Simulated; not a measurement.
# Sb2Y2Ag2, r2SCAN: a self-consistent calculation at fixed positions

Program: an electronic-structure code (development build), plane waves with its own PAW datasets. The cell is a known structure type with other elements put in, then strained and with its atoms displaced. It was generated, and needn't be a real material.

## Input

Lengths are in Å, energies in eV and positions fractional. Keys for the starting density, mixing and convergence are left out.

```yaml
crystal:
  lattice:
    - [2.334722, 4.083797, -0.012747]
    - [-2.415792, 4.130602, -0.012966]
    - [0.000381, -0.025861, 8.205873]
  atoms:
    - { symbol: Sb, position: [0.290572, 0.33289, 0.279542] }
    - { symbol: Sb, position: [0.673332, 0.694313, 0.780252] }
    - { symbol: "Y", position: [0.978844, 0.074091, 0.009403] }
    - { symbol: "Y", position: [0.950134, 0.046646, 0.512432] }
    - { symbol: Ag, position: [0.379708, 0.291236, 0.781009] }
    - { symbol: Ag, position: [0.665195, 0.595911, 0.243292] }
kpoints:
  mp_grid: { grid: [5, 4, 3], shift: [0.0, 0.0, 0.5] }
magnetization:
  spin_polarized: false
scf:
  occupations: { method: fermi_dirac }
  lower_state_search: "off"
hamiltonian:
  pseudopotentials: { kind: paw }
  xc: r2scan
basis:
  ecutwfc: 500
```

## Result

- Free energy: -35928.5283 eV per cell, -5988.0881 eV per atom (its zero depends on the PAW datasets)
- Energy extrapolated to zero smearing: -35928.4607 eV per cell
- Valence electrons: 90
- k-points at the start of the run: 31
- Spin: not polarised

Electrons near each atom are the smooth valence density's integral over a sphere (radii in Å: Sb 1.40, Y 1.40, Ag 1.40). The spheres may overlap, only waves up to 11 Å⁻¹ are summed, and the values aren't ionic charges.

| Atom | Electrons |
|---|---|
| Sb 1 | 13.24 |
| Sb 2 | 13.24 |
| Y 3 | 8.76 |
| Y 4 | 8.69 |
| Ag 5 | 18.22 |
| Ag 6 | 18.22 |

Long-wave Fourier components of the smooth valence density, as its integral over the cell times exp(-iG·r), in electrons:

| h k l | d, Å | Re | Im |
|---|---|---|---|
| 0 0 1 | 8.206 | 4.31 | -0.15 |
| 0 1 0 | 4.147 | -12.8 | -10.5 |
| 1 1 0 | 4.106 | -10.1 | -4.41 |
| 0 0 2 | 4.103 | -35.7 | 10.7 |
| 1 0 0 | 4.077 | -13.1 | 4.84 |
| 0 1 -1 | 3.706 | -4.59 | -9.89 |
| 0 1 1 | 3.697 | 1.94 | 10.1 |
| 1 1 -1 | 3.682 | 10.5 | 1.97 |
| 1 1 1 | 3.663 | -13.8 | -8.30 |
| 1 0 -1 | 3.656 | -5.45 | 6.08 |
| 1 0 1 | 3.647 | 0.53 | -3.91 |
| 0 1 -2 | 2.921 | 24.6 | 4.14 |
| 0 1 2 | 2.912 | 33.2 | -4.35 |
| 1 1 -2 | 2.912 | 32.1 | 8.85 |

This state isn't known to be the ground state.
